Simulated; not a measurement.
# Cu2Lu2Sn2, r2SCAN with spin-orbit coupling: a self-consistent calculation at fixed positions

Program: an electronic-structure code (development build), plane waves with its own PAW datasets. The cell is a known structure type with other elements put in, then strained and with its atoms displaced. It was generated, and needn't be a real material.

## Input

Lengths are in Å, energies in eV and positions fractional. Keys for the starting density, mixing and convergence are left out.

```yaml
crystal:
  lattice:
    - [2.372903, 3.982249, -0.015423]
    - [-2.166682, 3.863188, 0.05891]
    - [-0.127564, 0.043087, 7.552852]
  atoms:
    - { symbol: Cu, position: [0.349064, 0.363205, 0.2282] }
    - { symbol: Cu, position: [0.607211, 0.687422, 0.796418] }
    - { symbol: Lu, position: [0.989486, 0.105369, 0.031486] }
    - { symbol: Lu, position: [0.997518, 0.958372, 0.523365] }
    - { symbol: Sn, position: [0.345566, 0.381956, 0.761127] }
    - { symbol: Sn, position: [0.640117, 0.63789, 0.222496] }
kpoints:
  mp_grid: { grid: [5, 5, 3], shift: [0.0, 0.0, 0.0] }
magnetization:
  noncollinear: true
  spin_orbit: true
scf:
  occupations: { method: fermi_dirac }
hamiltonian:
  pseudopotentials: { kind: paw_fr }
  xc: r2scan
basis:
  ecutwfc: 500
```

## Result

- Free energy: -54754.1146 eV per cell, -9125.6858 eV per atom (its zero depends on the PAW datasets)
- Energy extrapolated to zero smearing: -54754.0902 eV per cell
- Valence electrons: 116
- k-points at the start of the run: 38
- Spin: spinor wavefunctions, with every site's spin moment under 0.01 μB

Electrons near each atom are the smooth valence density's integral over a sphere (radii in Å: Cu 1.40, Lu 1.40, Sn 1.40). The spheres may overlap, only waves up to 11 Å⁻¹ are summed, and the values aren't ionic charges.

| Atom | Electrons |
|---|---|
| Cu 1 | 18.71 |
| Cu 2 | 18.69 |
| Lu 3 | 22.93 |
| Lu 4 | 22.69 |
| Sn 5 | 12.55 |
| Sn 6 | 12.64 |

Long-wave Fourier components of the smooth valence density, as the integral over the cell of the density times exp(-iG·r), in electrons:

| h k l | d, Å | Re | Im |
|---|---|---|---|
| 0 0 1 | 7.549 | 10.6 | -1.60 |
| 1 0 0 | 4.017 | 5.02 | -2.03 |
| 1 1 0 | 3.918 | 23.6 | -5.44 |
| 0 1 0 | 3.837 | 3.61 | -3.43 |
| 0 0 2 | 3.775 | -11.4 | -10.5 |
| 1 0 -1 | 3.581 | 0.53 | 5.79 |
| 1 0 1 | 3.512 | -13.1 | -0.28 |
| 1 1 1 | 3.496 | 3.65 | -19.1 |
| 0 1 1 | 3.470 | -23.1 | -9.48 |
| 1 1 -1 | 3.460 | -13.0 | -17.8 |
| 0 1 -1 | 3.374 | 7.38 | -15.6 |
| 1 0 -2 | 2.783 | 61.2 | 19.5 |
| 0 1 2 | 2.739 | 40.1 | -15.1 |
| 1 1 2 | 2.736 | 41.1 | -17.0 |

This state isn't known to be the ground state.
